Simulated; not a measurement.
# As4Ca2Zn4, LDA: a self-consistent calculation at fixed positions

Program: an electronic-structure code (development build), plane waves with its own PAW datasets. The cell is a slab in vacuum. It was generated, and needn't be a real material.

## Input

Lengths are in Å, energies in eV and positions fractional. Keys for the starting density, mixing and convergence are left out.

```yaml
crystal:
  lattice:
    - [7.083838, 0.0, 0.0]
    - [0.011754, -4.36275, 0.0]
    - [0.0, 0.0, 23.19909102]
  atoms:
    - { symbol: As, position: [0.256558, 0.581265, 0.36639367] }
    - { symbol: As, position: [0.25695, 0.087432, 0.52497067] }
    - { symbol: As, position: [0.73625, 0.090389, 0.42182407] }
    - { symbol: As, position: [0.735981, 0.585276, 0.5775328] }
    - { symbol: Ca, position: [0.00121, 0.591072, 0.47553461] }
    - { symbol: Ca, position: [0.991835, 0.065572, 0.63360633] }
    - { symbol: Zn, position: [0.62874, 0.579332, 0.36921023] }
    - { symbol: Zn, position: [0.620831, 0.072807, 0.52963324] }
    - { symbol: Zn, position: [0.365556, 0.077899, 0.42302417] }
    - { symbol: Zn, position: [0.36306, 0.575937, 0.5790431] }
kpoints:
  mp_grid: { grid: [3, 4, 1], shift: [0.5, 0.5, 0.0] }
magnetization:
  spin_polarized: false
scf:
  occupations: { method: gaussian, width: 0.0197 }
  lower_state_search: "off"
hamiltonian:
  pseudopotentials: { kind: paw }
  xc: lda
efield:
  axis: 3
  dipole_correction: true
  amplitude: -0.173
basis:
  ecutwfc: 420
```

## Result

- Free energy: -35625.6897 eV per cell, -3562.5690 eV per atom (its zero depends on the PAW datasets)
- Energy extrapolated to zero smearing: -35625.6868 eV per cell
- Valence electrons: 128
- k-points at the start of the run: 6
- Spin: not polarised

Electrons near each atom are the smooth valence density's integral over a sphere (radii in Å: As 1.40, Ca 1.40, Zn 1.40). The spheres may overlap, only waves up to 11 Å⁻¹ are summed, and the values aren't ionic charges.

| Atom | Electrons |
|---|---|
| As 1 | 13.83 |
| As 2 | 14.13 |
| As 3 | 14.03 |
| As 4 | 14.06 |
| Ca 5 | 8.41 |
| Ca 6 | 8.33 |
| Zn 7 | 11.03 |
| Zn 8 | 11.22 |
| Zn 9 | 11.22 |
| Zn 10 | 11.09 |

Long-wave Fourier components of the smooth valence density, as its integral over the cell times exp(-iG·r), in electrons:

| h k l | d, Å | Re | Im |
|---|---|---|---|
| 0 0 1 | 23.199 | -108 | -9.39 |
| 0 0 2 | 11.600 | 59.5 | 10.7 |
| 0 0 3 | 7.733 | -7.83 | -1.51 |
| 1 0 0 | 7.084 | -16.7 | -0.80 |
| 1 0 1 | 6.775 | 10.9 | 9.31 |
| 1 0 -1 | 6.775 | 18.7 | -9.14 |
| 1 0 2 | 6.046 | -4.94 | -9.59 |
| 1 0 -2 | 6.046 | -13.7 | 11.4 |
| 0 0 4 | 5.800 | -24.5 | -13.0 |
| 1 0 3 | 5.223 | 0.78 | 1.89 |
| 1 0 -3 | 5.223 | 2.55 | -1.75 |
| 0 0 5 | 4.640 | 30.4 | 24.1 |
| 1 0 4 | 4.488 | 2.04 | 7.61 |
| 1 0 -4 | 4.488 | 10.4 | -15.6 |

This state isn't known to be the ground state.
